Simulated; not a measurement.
# PbNiF6, a composed functional: a self-consistent calculation at fixed positions

Program: an electronic-structure code (development build), plane waves with its own PAW datasets. The cell is strained, with displaced atoms. It was generated, and needn't be a real material.

## Input

Lengths are in Å, energies in eV and positions fractional. Keys for the starting density, mixing and convergence are left out.

```yaml
crystal:
  lattice:
    - [2.556768, 4.45232, 0.011999]
    - [-2.587597, 4.47012, 0.037031]
    - [-0.012144, -2.948788, 4.630178]
  atoms:
    - { symbol: Pb, position: [0.527832, 0.473528, 0.528543] }
    - { symbol: Ni, position: [0.034836, 0.951729, 0.973429] }
    - { symbol: F, position: [0.214994, 0.633455, 0.754696] }
    - { symbol: F, position: [0.887637, 0.243619, 0.754548] }
    - { symbol: F, position: [0.577355, 0.909645, 0.756399] }
    - { symbol: F, position: [0.742349, 0.385869, 0.223313] }
    - { symbol: F, position: [0.111544, 0.756905, 0.228109] }
    - { symbol: F, position: [0.359536, 0.100952, 0.258686] }
kpoints:
  mp_grid: { grid: [3, 3, 2], shift: [0, 0, 0] }
magnetization:
  spin_polarized: false
scf:
  occupations: { method: fermi_dirac, width: 0.0567 }
hamiltonian:
  pseudopotentials: { kind: paw }
  xc: { exchange: pbesol, correlation: pbesol, exx: { coeff: 0.107 } }
basis:
  ecutwfc: 420
```

## Result

The hybrid ran on the mesh above. Its free energy and density were then corrected to a 4×4×4 mesh, by adding the change that a PBEsol run showed between the two meshes.

- Free energy: -22385.0898 eV per cell, -2798.1362 eV per atom (its zero depends on the PAW datasets)
- Valence electrons: 74
- k-points at the start of the run: 10
- Spin: not polarised

Electrons near each atom are the smooth valence density's integral over a sphere (radii in Å: Pb 1.40, Ni 1.38, F 0.96). The spheres may overlap, only waves up to 11 Å⁻¹ are summed, and the values aren't ionic charges.

| Atom | Electrons |
|---|---|
| Pb 1 | 12.37 |
| Ni 2 | 18.59 |
| F 3 | 6.84 |
| F 4 | 6.82 |
| F 5 | 6.68 |
| F 6 | 6.65 |
| F 7 | 6.68 |
| F 8 | 6.70 |

Long-wave Fourier components of the smooth valence density, as its integral over the cell times exp(-iG·r), in electrons:

| h k l | d, Å | Re | Im |
|---|---|---|---|
| 0 0 1 | 4.646 | 7.55 | 4.37 |
| 0 1 0 | 4.273 | 6.92 | 3.15 |
| 1 1 -1 | 4.235 | 8.62 | -2.03 |
| 1 0 0 | 4.230 | 6.34 | -3.33 |
| 1 1 0 | 3.776 | 27.3 | -0.26 |
| 1 0 -1 | 3.752 | 26.5 | -4.75 |
| 0 1 -1 | 3.739 | 25.0 | 4.69 |
| 0 1 1 | 2.767 | 14.7 | 6.79 |
| 1 0 1 | 2.738 | 16.8 | -2.24 |
| 1 1 -2 | 2.732 | 15.6 | 2.99 |
| 1 2 -1 | 2.582 | 3.73 | 4.52 |
| 1 -1 0 | 2.572 | 0.48 | -10.4 |
| 2 1 -1 | 2.567 | 6.60 | -7.13 |
| 1 1 1 | 2.376 | 5.96 | 3.49 |

This state isn't known to be the ground state.
